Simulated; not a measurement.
# Se2Na4, PBE: a self-consistent calculation at fixed positions

Program: an electronic-structure code (development build), plane waves with its own PAW datasets. The cell is disordered. It was generated, and needn't be a real material.

## Input

Lengths are in Å, energies in eV and positions fractional. Keys for the starting density, mixing and convergence are left out.

```yaml
crystal:
  lattice:
    - [5.20877, -0.38192, -0.560863]
    - [1.645213, 6.809848, 0.020523]
    - [-0.131371, 1.160171, 4.469124]
  atoms:
    - { symbol: Se, position: [0.405292, 0.530485, 0.397951] }
    - { symbol: Se, position: [0.404267, 0.11377, 0.079307] }
    - { symbol: Na, position: [0.905073, 0.636274, 0.583583] }
    - { symbol: Na, position: [0.410884, 0.785166, 0.809061] }
    - { symbol: Na, position: [0.914064, 0.976042, 0.015438] }
    - { symbol: Na, position: [0.090164, 0.228391, 0.466195] }
kpoints:
  mp_grid: { grid: [4, 3, 4], shift: [0.5, 0.0, 0.0] }
magnetization:
  spin_polarized: false
scf:
  occupations: { method: fermi_dirac }
  lower_state_search: "off"
hamiltonian:
  pseudopotentials: { kind: paw }
  xc: pbe
basis:
  ecutwfc: 420
```

## Result

- Free energy: -16887.0219 eV per cell, -2814.5037 eV per atom (its zero depends on the PAW datasets)
- Energy extrapolated to zero smearing: -16887.0008 eV per cell
- Valence electrons: 68
- k-points at the start of the run: 24
- Spin: not polarised

Electrons near each atom are the smooth valence density's integral over a sphere (radii in Å: Se 1.40, Na 1.40). The spheres may overlap, only waves up to 11 Å⁻¹ are summed, and the values aren't ionic charges.

| Atom | Electrons |
|---|---|
| Se 1 | 14.92 |
| Se 2 | 14.95 |
| Na 3 | 8.24 |
| Na 4 | 8.33 |
| Na 5 | 8.30 |
| Na 6 | 8.30 |

Long-wave Fourier components of the smooth valence density, as its integral over the cell times exp(-iG·r), in electrons:

| h k l | d, Å | Re | Im |
|---|---|---|---|
| 0 1 0 | 6.654 | 2.25 | 0.40 |
| 1 0 0 | 5.082 | -10.3 | -15.9 |
| 1 1 0 | 4.513 | -3.09 | -0.53 |
| 0 0 1 | 4.396 | -2.59 | -5.97 |
| 0 1 1 | 4.234 | 16.7 | -2.43 |
| 1 0 -1 | 3.705 | -1.47 | -4.41 |
| 1 -1 0 | 3.689 | 10.8 | 2.98 |
| 1 -1 -1 | 3.351 | -8.03 | -1.34 |
| 0 2 0 | 3.327 | 5.23 | -19.7 |
| 0 1 -1 | 3.281 | 39.5 | -3.68 |
| 1 1 1 | 3.163 | 3.85 | 2.12 |
| 1 1 -1 | 3.135 | -11.0 | 5.96 |
| 1 2 0 | 3.091 | -10.7 | 7.56 |
| 0 2 1 | 3.086 | -2.69 | -8.00 |

This state isn't known to be the ground state.
